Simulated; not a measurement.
# MoF, HSE06: a self-consistent calculation at fixed positions

Program: an electronic-structure code (development build), plane waves with its own PAW datasets. The cell is a known structure type with other elements put in, at an estimated volume. It was generated, and needn't be a real material.

## Input

Lengths are in Å, energies in eV and positions fractional. Keys for the starting density, mixing and convergence are left out.

```yaml
crystal:
  lattice:
    - [1.53697855, 2.66212111, 0.0]
    - [-1.53697855, 2.66212111, 0.0]
    - [0.0, 0.0, 3.00178022]
  atoms:
    - { symbol: Mo, position: [0.0, 0.0, 0.0], spin: 2.0 }
    - { symbol: F, position: [0.66667, 0.66663, 0.5] }
kpoints:
  mp_grid: { grid: [7, 7, 6], shift: [0, 0, 0] }
magnetization:
  spin_polarized: true
scf:
  occupations: { method: fermi_dirac }
hamiltonian:
  pseudopotentials: { kind: paw }
  xc: hse06
basis:
  ecutwfc: 420
```

## Result

- Free energy: -5762.0740 eV per cell, -2881.0370 eV per atom (its zero depends on the PAW datasets)
- Energy extrapolated to zero smearing: -5762.0595 eV per cell
- Valence electrons: 21
- k-points at the start of the run: 64
- Spin: collinear
- Total spin moment of the cell: about -3.0 μB

Electrons near each atom are the smooth valence density's integral over a sphere (radii in Å: Mo 1.40, F 0.96). The spheres may overlap, only waves up to 11 Å⁻¹ are summed, and the values aren't ionic charges. The spin moments are the program's own, from other spheres that don't overlap.

| Atom | Electrons | Spin moment, μB |
|---|---|---|
| Mo 1 | 12.54 | -1.94 |
| F 2 | 6.79 | -0.23 |

Long-wave Fourier components of the smooth valence density, as its integral over the cell times exp(-iG·r), in electrons:

| h k l | d, Å | Re | Im |
|---|---|---|---|
| 0 0 1 | 3.002 | 2.44 | 0.00 |
| 0 1 0 | 2.662 | 4.23 | 4.26 |
| 1 0 0 | 2.662 | 4.23 | 4.26 |
| 1 1 0 | 2.662 | 4.23 | -4.26 |
| 0 1 1 | 1.992 | 6.39 | -3.50 |
| 0 1 -1 | 1.992 | 6.39 | -3.50 |
| 1 1 1 | 1.992 | 6.39 | 3.51 |
| 1 1 -1 | 1.992 | 6.39 | 3.51 |
| 1 0 1 | 1.992 | 6.39 | -3.50 |
| 1 0 -1 | 1.992 | 6.39 | -3.50 |
| 1 2 0 | 1.537 | 5.22 | 0.00 |
| 1 -1 0 | 1.537 | 5.22 | 0.00 |
| 2 1 0 | 1.537 | 5.22 | 0.00 |
| 0 0 2 | 1.501 | 4.85 | 0.00 |

This state isn't known to be the ground state.
